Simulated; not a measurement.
# SnTl2As2S6, PBE: a self-consistent calculation at fixed positions

Program: an electronic-structure code (development build), plane waves with its own PAW datasets. The cell is strained, with displaced atoms. It was generated, and needn't be a real material.

## Input

Lengths are in Å, energies in eV and positions fractional. Keys for the starting density, mixing and convergence are left out.

```yaml
crystal:
  lattice:
    - [6.62995, -0.000257, 0.031344]
    - [-3.315198, 5.668135, 0.065366]
    - [0.033615, 0.100355, 7.176049]
  atoms:
    - { symbol: Sn, position: [0.011984, 0.04201, 0.004928] }
    - { symbol: Tl, position: [0.265725, 0.639214, 0.390313] }
    - { symbol: Tl, position: [0.676278, 0.350516, 0.62266] }
    - { symbol: As, position: [0.359462, 0.675169, 0.92709] }
    - { symbol: As, position: [0.621054, 0.320312, 0.067149] }
    - { symbol: S, position: [0.212435, 0.370071, 0.75849] }
    - { symbol: S, position: [0.640385, 0.87094, 0.754704] }
    - { symbol: S, position: [0.114903, 0.8018, 0.72484] }
    - { symbol: S, position: [0.822, 0.662049, 0.22698] }
    - { symbol: S, position: [0.322093, 0.166097, 0.253267] }
    - { symbol: S, position: [0.839557, 0.199388, 0.215192] }
kpoints:
  mp_grid: { grid: [3, 3, 3], shift: [0.0, 0.5, 0.0] }
magnetization:
  spin_polarized: false
scf:
  occupations: { method: fermi_dirac }
  lower_state_search: "off"
hamiltonian:
  pseudopotentials: { kind: paw }
  xc: pbe
basis:
  ecutwfc: 420
```

## Result

- Free energy: -44038.7341 eV per cell, -4003.5213 eV per atom (its zero depends on the PAW datasets)
- Energy extrapolated to zero smearing: -44038.7298 eV per cell
- Valence electrons: 106
- k-points at the start of the run: 14
- Spin: not polarised

Electrons near each atom are the smooth valence density's integral over a sphere (radii in Å: Sn 1.40, Tl 1.40, As 1.40, S 1.32). The spheres may overlap, only waves up to 11 Å⁻¹ are summed, and the values aren't ionic charges.

| Atom | Electrons |
|---|---|
| Sn 1 | 12.20 |
| Tl 2 | 11.16 |
| Tl 3 | 11.16 |
| As 4 | 14.41 |
| As 5 | 14.30 |
| S 6 | 5.44 |
| S 7 | 5.50 |
| S 8 | 5.15 |
| S 9 | 5.29 |
| S 10 | 5.41 |
| S 11 | 5.40 |

Long-wave Fourier components of the smooth valence density, as the integral over the cell of the density times exp(-iG·r), in electrons:

| h k l | d, Å | Re | Im |
|---|---|---|---|
| 0 0 1 | 7.174 | 21.6 | 0.91 |
| 1 -1 0 | 5.723 | -6.71 | -0.16 |
| 1 0 0 | 5.722 | -7.75 | -3.08 |
| 0 1 0 | 5.666 | -10.4 | -3.53 |
| 1 0 1 | 4.523 | 2.26 | -1.89 |
| 0 1 1 | 4.509 | 1.61 | -4.59 |
| 1 -1 -1 | 4.487 | 17.7 | 3.92 |
| 1 -1 1 | 4.460 | 3.88 | 2.96 |
| 1 0 -1 | 4.425 | -2.95 | 4.48 |
| 0 1 -1 | 4.387 | 15.7 | -3.63 |
| 0 0 2 | 3.587 | 5.25 | -2.97 |
| 2 -1 0 | 3.315 | 36.0 | 3.31 |
| 1 -2 0 | 3.283 | 37.2 | 6.78 |
| 1 1 0 | 3.282 | 35.6 | 3.62 |

This state isn't known to be the ground state.
